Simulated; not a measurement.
# Pd4Sb4Se4, PBE: a self-consistent calculation at fixed positions

Program: an electronic-structure code (development build), plane waves with its own PAW datasets. The cell is disordered. It was generated, and needn't be a real material.

## Input

Lengths are in Å, energies in eV and positions fractional. Keys for the starting density, mixing and convergence are left out.

```yaml
crystal:
  lattice:
    - [6.851084, -0.054546, 0.100343]
    - [0.447053, 6.595597, 2.298739]
    - [-0.233619, -0.416771, 5.964533]
  atoms:
    - { symbol: Pd, position: [0.909338, 0.769408, 0.819634] }
    - { symbol: Pd, position: [0.380431, 0.623628, 0.743378] }
    - { symbol: Pd, position: [0.950795, 0.13117, 0.401449] }
    - { symbol: Pd, position: [0.722075, 0.18599, 0.792141] }
    - { symbol: Sb, position: [0.084211, 0.341311, 0.94093] }
    - { symbol: Sb, position: [0.566531, 0.97188, 0.446382] }
    - { symbol: Sb, position: [0.687342, 0.4464, 0.105625] }
    - { symbol: Sb, position: [0.125694, 0.499987, 0.409396] }
    - { symbol: Se, position: [0.261821, 0.02445, 0.727598] }
    - { symbol: Se, position: [0.137099, 0.893984, 0.152308] }
    - { symbol: Se, position: [0.73048, 0.579395, 0.510757] }
    - { symbol: Se, position: [0.548753, 0.843195, 0.039567] }
kpoints:
  mp_grid: { grid: [3, 3, 3], shift: [0.0, 0.5, 0.0] }
magnetization:
  spin_polarized: false
scf:
  occupations: { method: fermi_dirac }
  lower_state_search: "off"
hamiltonian:
  pseudopotentials: { kind: paw }
  xc: pbe
basis:
  ecutwfc: 420
```

## Result

- Free energy: -75704.3977 eV per cell, -6308.6998 eV per atom (its zero depends on the PAW datasets)
- Energy extrapolated to zero smearing: -75704.2828 eV per cell
- Valence electrons: 196
- k-points at the start of the run: 14
- Spin: not polarised

Electrons near each atom are the smooth valence density's integral over a sphere (radii in Å: Pd 1.40, Sb 1.40, Se 1.40). The spheres may overlap, only waves up to 11 Å⁻¹ are summed, and the values aren't ionic charges.

| Atom | Electrons |
|---|---|
| Pd 1 | 17.04 |
| Pd 2 | 17.10 |
| Pd 3 | 17.14 |
| Pd 4 | 17.06 |
| Sb 5 | 12.97 |
| Sb 6 | 12.95 |
| Sb 7 | 12.99 |
| Sb 8 | 12.95 |
| Se 9 | 14.91 |
| Se 10 | 14.88 |
| Se 11 | 14.91 |
| Se 12 | 14.91 |

Long-wave Fourier components of the smooth valence density, as its integral over the cell times exp(-iG·r), in electrons:

| h k l | d, Å | Re | Im |
|---|---|---|---|
| 1 0 0 | 6.833 | 10.9 | 13.6 |
| 0 1 0 | 6.743 | 9.24 | 13.5 |
| 0 0 1 | 5.774 | 2.25 | 22.1 |
| 0 1 1 | 5.092 | -2.20 | 6.20 |
| 1 1 0 | 4.976 | 6.65 | -25.9 |
| 1 -1 0 | 4.641 | -9.97 | 10.3 |
| 1 0 -1 | 4.503 | -5.17 | 5.97 |
| 1 0 1 | 4.323 | -0.91 | -13.4 |
| 1 1 1 | 4.115 | -6.10 | -0.93 |
| 1 -1 -1 | 4.052 | -1.80 | -9.23 |
| 0 1 -1 | 3.910 | 5.82 | 6.82 |
| 1 1 -1 | 3.498 | 15.8 | -3.27 |
| 2 0 0 | 3.417 | -6.18 | -24.2 |
| 0 2 0 | 3.372 | 15.9 | -4.51 |

This state isn't known to be the ground state.
